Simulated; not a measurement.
# Ge2BLi4, a composed functional: a self-consistent calculation at fixed positions

Program: an electronic-structure code (development build), plane waves with its own PAW datasets. The cell is disordered. It was generated, and needn't be a real material.

## Input

Lengths are in Å, energies in eV and positions fractional. Keys for the starting density, mixing and convergence are left out.

```yaml
crystal:
  lattice:
    - [5.017569, 0.021613, -1.142976]
    - [-0.019535, 5.023713, 0.55073]
    - [0.047974, -1.101878, 4.465397]
  atoms:
    - { symbol: Ge, position: [0.130412, 0.93307, 0.550296] }
    - { symbol: Ge, position: [0.364199, 0.349629, 0.445291] }
    - { symbol: B, position: [0.077794, 0.602236, 0.148568] }
    - { symbol: Li, position: [0.404407, 0.915713, 0.084536] }
    - { symbol: Li, position: [0.930256, 0.402692, 0.646669] }
    - { symbol: Li, position: [0.65343, 0.948127, 0.646734] }
    - { symbol: Li, position: [0.588739, 0.424987, 0.01016] }
kpoints:
  mp_grid: { grid: [4, 4, 4], shift: [0.5, 0.0, 0.5] }
magnetization:
  spin_polarized: false
scf:
  occupations: { method: fermi_dirac }
  lower_state_search: "off"
hamiltonian:
  pseudopotentials: { kind: paw }
  xc: { exchange: rpbe, correlation: pbe }
basis:
  ecutwfc: 420
```

## Result

- Free energy: -9578.6938 eV per cell, -1368.3848 eV per atom (its zero depends on the PAW datasets)
- Energy extrapolated to zero smearing: -9578.6476 eV per cell
- Valence electrons: 43
- k-points at the start of the run: 32
- Spin: not polarised

Electrons near each atom are the smooth valence density's integral over a sphere (radii in Å: Ge 1.40, B 1.15, Li 1.40). The spheres may overlap, only waves up to 11 Å⁻¹ are summed, and the values aren't ionic charges.

| Atom | Electrons |
|---|---|
| Ge 1 | 12.92 |
| Ge 2 | 12.95 |
| B 3 | 2.37 |
| Li 4 | 2.81 |
| Li 5 | 2.80 |
| Li 6 | 2.74 |
| Li 7 | 2.74 |

Long-wave Fourier components of the smooth valence density, as its integral over the cell times exp(-iG·r), in electrons:

| h k l | d, Å | Re | Im |
|---|---|---|---|
| 1 0 0 | 5.028 | -0.77 | -16.1 |
| 0 1 0 | 5.002 | 2.26 | -4.00 |
| 0 0 1 | 4.456 | -19.2 | 0.37 |
| 1 0 -1 | 3.752 | 0.60 | 8.21 |
| 1 -1 0 | 3.644 | 8.83 | -11.1 |
| 0 1 -1 | 3.587 | -2.11 | -0.69 |
| 1 1 0 | 3.456 | 5.15 | 5.04 |
| 1 1 -1 | 3.122 | -9.34 | -8.39 |
| 0 1 1 | 3.117 | -6.82 | 9.59 |
| 1 0 1 | 3.032 | -5.77 | 16.5 |
| 1 -1 -1 | 2.894 | -12.3 | 8.46 |
| 1 -1 1 | 2.753 | -10.8 | 3.84 |
| 2 0 0 | 2.514 | 0.64 | -0.81 |
| 0 2 0 | 2.501 | 7.04 | 19.2 |

This state isn't known to be the ground state.
